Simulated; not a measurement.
# Hf2Ge4, r2SCAN: a self-consistent calculation at fixed positions

Program: an electronic-structure code (development build), plane waves with its own PAW datasets. The cell is strained, with displaced atoms. It was generated, and needn't be a real material.

## Input

Lengths are in Å, energies in eV and positions fractional. Keys for the starting density, mixing and convergence are left out.

```yaml
crystal:
  lattice:
    - [3.893811, 0.040961, 0.031588]
    - [1.866367, -7.578759, -0.205756]
    - [-0.031294, -0.111625, -3.842958]
  atoms:
    - { symbol: Hf, position: [0.093149, 0.794528, 0.7457] }
    - { symbol: Hf, position: [0.919465, 0.216327, 0.247635] }
    - { symbol: Ge, position: [0.753529, 0.494377, 0.76216] }
    - { symbol: Ge, position: [0.241709, 0.507437, 0.223427] }
    - { symbol: Ge, position: [0.459968, 0.124503, 0.801969] }
    - { symbol: Ge, position: [0.569083, 0.863679, 0.252182] }
kpoints:
  mp_grid: { grid: [5, 3, 5], shift: [0.0, 0.0, 0.5] }
magnetization:
  spin_polarized: false
scf:
  occupations: { method: fermi_dirac }
  lower_state_search: "off"
hamiltonian:
  pseudopotentials: { kind: paw }
  xc: r2scan
basis:
  ecutwfc: 500
```

## Result

- Free energy: -48680.0800 eV per cell, -8113.3467 eV per atom (its zero depends on the PAW datasets)
- Energy extrapolated to zero smearing: -48680.0522 eV per cell
- Valence electrons: 108
- k-points at the start of the run: 38
- Spin: not polarised

Electrons near each atom are the smooth valence density's integral over a sphere (radii in Å: Hf 1.40, Ge 1.40). The spheres may overlap, only waves up to 11 Å⁻¹ are summed, and the values aren't ionic charges.

| Atom | Electrons |
|---|---|
| Hf 1 | 23.93 |
| Hf 2 | 23.92 |
| Ge 3 | 13.02 |
| Ge 4 | 13.02 |
| Ge 5 | 13.09 |
| Ge 6 | 13.10 |

Long-wave Fourier components of the smooth valence density, as the integral over the cell of the density times exp(-iG·r), in electrons:

| h k l | d, Å | Re | Im |
|---|---|---|---|
| 0 1 0 | 7.588 | 3.42 | 0.40 |
| 0 0 1 | 3.838 | 5.81 | -0.46 |
| 0 2 0 | 3.794 | -14.7 | 2.03 |
| 1 0 0 | 3.789 | 14.2 | 0.54 |
| 1 1 0 | 3.752 | 8.77 | -1.01 |
| 0 1 1 | 3.507 | -21.4 | -1.91 |
| 0 1 -1 | 3.348 | 20.1 | -4.44 |
| 1 -1 0 | 3.116 | -19.9 | 1.03 |
| 1 2 0 | 3.055 | -24.0 | 2.04 |
| 0 2 1 | 2.780 | 3.45 | -1.03 |
| 1 0 -1 | 2.737 | -7.45 | -0.20 |
| 1 1 -1 | 2.684 | 10.0 | -0.82 |
| 1 1 1 | 2.682 | -15.0 | 4.54 |
| 1 0 1 | 2.658 | 1.79 | -2.24 |

This state isn't known to be the ground state.
